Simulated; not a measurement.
# B8W4, r2SCAN: a self-consistent calculation at fixed positions

Program: an electronic-structure code (development build), plane waves with its own PAW datasets. The cell is strained, with displaced atoms. It was generated, and needn't be a real material.

## Input

Lengths are in Å, energies in eV and positions fractional. Keys for the starting density, mixing and convergence are left out.

```yaml
crystal:
  lattice:
    - [1.516546, 2.596388, -0.054906]
    - [-1.485993, 2.578748, -0.022205]
    - [-0.152143, -0.207129, 13.932084]
  atoms:
    - { symbol: B, position: [0.34894, 0.28815, 0.979545] }
    - { symbol: B, position: [0.611214, 0.715035, 0.46891] }
    - { symbol: B, position: [0.285393, 0.380074, 0.520662] }
    - { symbol: B, position: [0.697899, 0.637677, 0.020381] }
    - { symbol: B, position: [0.334515, 0.334519, 0.748177] }
    - { symbol: B, position: [0.654848, 0.686066, 0.256311] }
    - { symbol: B, position: [0.037656, 0.960225, 0.249599] }
    - { symbol: B, position: [0.031831, 0.012176, 0.74839] }
    - { symbol: W, position: [0.383615, 0.29118, 0.131577] }
    - { symbol: W, position: [0.717475, 0.638744, 0.642829] }
    - { symbol: W, position: [0.353566, 0.336841, 0.372277] }
    - { symbol: W, position: [0.634528, 0.644711, 0.883897] }
kpoints:
  mp_grid: { grid: [7, 7, 2], shift: [0.5, 0.0, 0.0] }
magnetization:
  spin_polarized: false
scf:
  occupations: { method: fermi_dirac }
  lower_state_search: "off"
hamiltonian:
  pseudopotentials: { kind: paw }
  xc: r2scan
basis:
  ecutwfc: 500
```

## Result

- Free energy: -42842.6994 eV per cell, -3570.2249 eV per atom (its zero depends on the PAW datasets)
- Energy extrapolated to zero smearing: -42842.6410 eV per cell
- Valence electrons: 80
- k-points at the start of the run: 50
- Spin: not polarised

Electrons near each atom are the smooth valence density's integral over a sphere (radii in Å: B 1.15, W 1.40). The spheres may overlap, only waves up to 11 Å⁻¹ are summed, and the values aren't ionic charges.

| Atom | Electrons |
|---|---|
| B 1 | 3.73 |
| B 2 | 3.47 |
| B 3 | 3.28 |
| B 4 | 3.75 |
| B 5 | 3.70 |
| B 6 | 3.65 |
| B 7 | 3.62 |
| B 8 | 3.69 |
| W 9 | 12.92 |
| W 10 | 12.98 |
| W 11 | 13.16 |
| W 12 | 13.15 |

Long-wave Fourier components of the smooth valence density, as its integral over the cell times exp(-iG·r), in electrons:

| h k l | d, Å | Re | Im |
|---|---|---|---|
| 0 0 1 | 13.925 | 1.28 | -0.27 |
| 0 0 2 | 6.963 | -3.08 | 0.68 |
| 0 0 3 | 4.642 | 3.55 | -0.77 |
| 0 0 4 | 3.481 | -20.6 | 6.87 |
| 0 0 5 | 2.785 | -3.83 | 0.72 |
| 1 0 0 | 2.609 | -14.8 | 0.86 |
| 1 1 0 | 2.587 | -11.2 | -0.12 |
| 0 1 0 | 2.584 | -13.2 | -1.26 |
| 1 0 -1 | 2.580 | 9.07 | -1.74 |
| 1 1 -1 | 2.557 | -12.5 | -1.77 |
| 1 0 1 | 2.549 | -14.3 | 3.29 |
| 0 1 1 | 2.542 | -10.9 | -2.46 |
| 0 1 -1 | 2.539 | 12.5 | 1.97 |
| 1 1 1 | 2.530 | 14.2 | -1.80 |

This state isn't known to be the ground state.
